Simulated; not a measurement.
# Lu2F12Sb2, r2SCAN: a self-consistent calculation at fixed positions

Program: an electronic-structure code (development build), plane waves with its own PAW datasets. The cell is a known structure type with other elements put in, at an estimated volume. It was generated, and needn't be a real material.

## Input

Lengths are in Å, energies in eV and positions fractional. Keys for the starting density, mixing and convergence are left out.

```yaml
crystal:
  lattice:
    - [5.087612, 0.0, 0.0]
    - [0.0, 5.087612, 0.0]
    - [0.0, 0.0, 8.749521]
  atoms:
    - { symbol: Lu, position: [0.0, 0.0, 0.0] }
    - { symbol: Lu, position: [0.0, 0.0, 0.5] }
    - { symbol: F, position: [0.196, 0.196, 0.25] }
    - { symbol: F, position: [0.804, 0.196, 0.75] }
    - { symbol: F, position: [0.804, 0.804, 0.25] }
    - { symbol: F, position: [0.196, 0.804, 0.75] }
    - { symbol: F, position: [0.804, 0.804, 0.75] }
    - { symbol: F, position: [0.196, 0.804, 0.25] }
    - { symbol: F, position: [0.196, 0.196, 0.75] }
    - { symbol: F, position: [0.804, 0.196, 0.25] }
    - { symbol: F, position: [0.0, 0.5, 0.5] }
    - { symbol: F, position: [0.5, 0.0, 0.0] }
    - { symbol: F, position: [0.5, 0.5, 0.0] }
    - { symbol: F, position: [0.5, 0.5, 0.5] }
    - { symbol: Sb, position: [0.5, 0.5, 0.25] }
    - { symbol: Sb, position: [0.5, 0.5, 0.75] }
kpoints:
  mp_grid: { grid: [4, 4, 2], shift: [0.0, 0.0, 0.0] }
magnetization:
  spin_polarized: false
scf:
  occupations: { method: cold, width: 0.016 }
  lower_state_search: "off"
hamiltonian:
  pseudopotentials: { kind: paw }
  xc: r2scan
basis:
  ecutwfc: 500
```

## Result

- Free energy: -52207.1814 eV per cell, -3262.9488 eV per atom (its zero depends on the PAW datasets)
- Energy extrapolated to zero smearing: -52207.1814 eV per cell
- Valence electrons: 164
- k-points at the start of the run: 12
- Spin: not polarised

Electrons near each atom are the smooth valence density's integral over a sphere (radii in Å: Lu 1.40, F 0.96, Sb 1.40). The spheres may overlap, only waves up to 11 Å⁻¹ are summed, and the values aren't ionic charges.

| Atom | Electrons |
|---|---|
| Lu 1 | 22.32 |
| Lu 2 | 22.32 |
| F 3 | 6.76 |
| F 4 | 6.76 |
| F 5 | 6.76 |
| F 6 | 6.76 |
| F 7 | 6.76 |
| F 8 | 6.76 |
| F 9 | 6.76 |
| F 10 | 6.76 |
| F 11 | 6.69 |
| F 12 | 6.69 |
| F 13 | 6.74 |
| F 14 | 6.74 |
| Sb 15 | 12.90 |
| Sb 16 | 12.90 |

Long-wave Fourier components of the smooth valence density, as its integral over the cell times exp(-iG·r), in electrons:

| h k l | d, Å | Re | Im |
|---|---|---|---|
| 0 1 0 | 5.088 | 22.7 | 0.00 |
| 1 0 0 | 5.088 | 22.7 | 0.00 |
| 0 1 1 | 4.398 | 13.2 | 0.00 |
| 0 1 -1 | 4.398 | 13.2 | 0.00 |
| 1 0 1 | 4.398 | -13.2 | 0.00 |
| 1 0 -1 | 4.398 | -13.2 | 0.00 |
| 0 0 2 | 4.375 | -7.74 | 0.00 |
| 1 1 0 | 3.598 | 62.1 | 0.00 |
| 1 -1 0 | 3.598 | 62.1 | 0.00 |
| 0 1 2 | 3.317 | 27.8 | 0.00 |
| 0 1 -2 | 3.317 | 27.8 | 0.00 |
| 1 0 2 | 3.317 | 27.8 | 0.00 |
| 1 0 -2 | 3.317 | 27.8 | 0.00 |
| 1 1 2 | 2.779 | 11.7 | 0.00 |

This state isn't known to be the ground state.
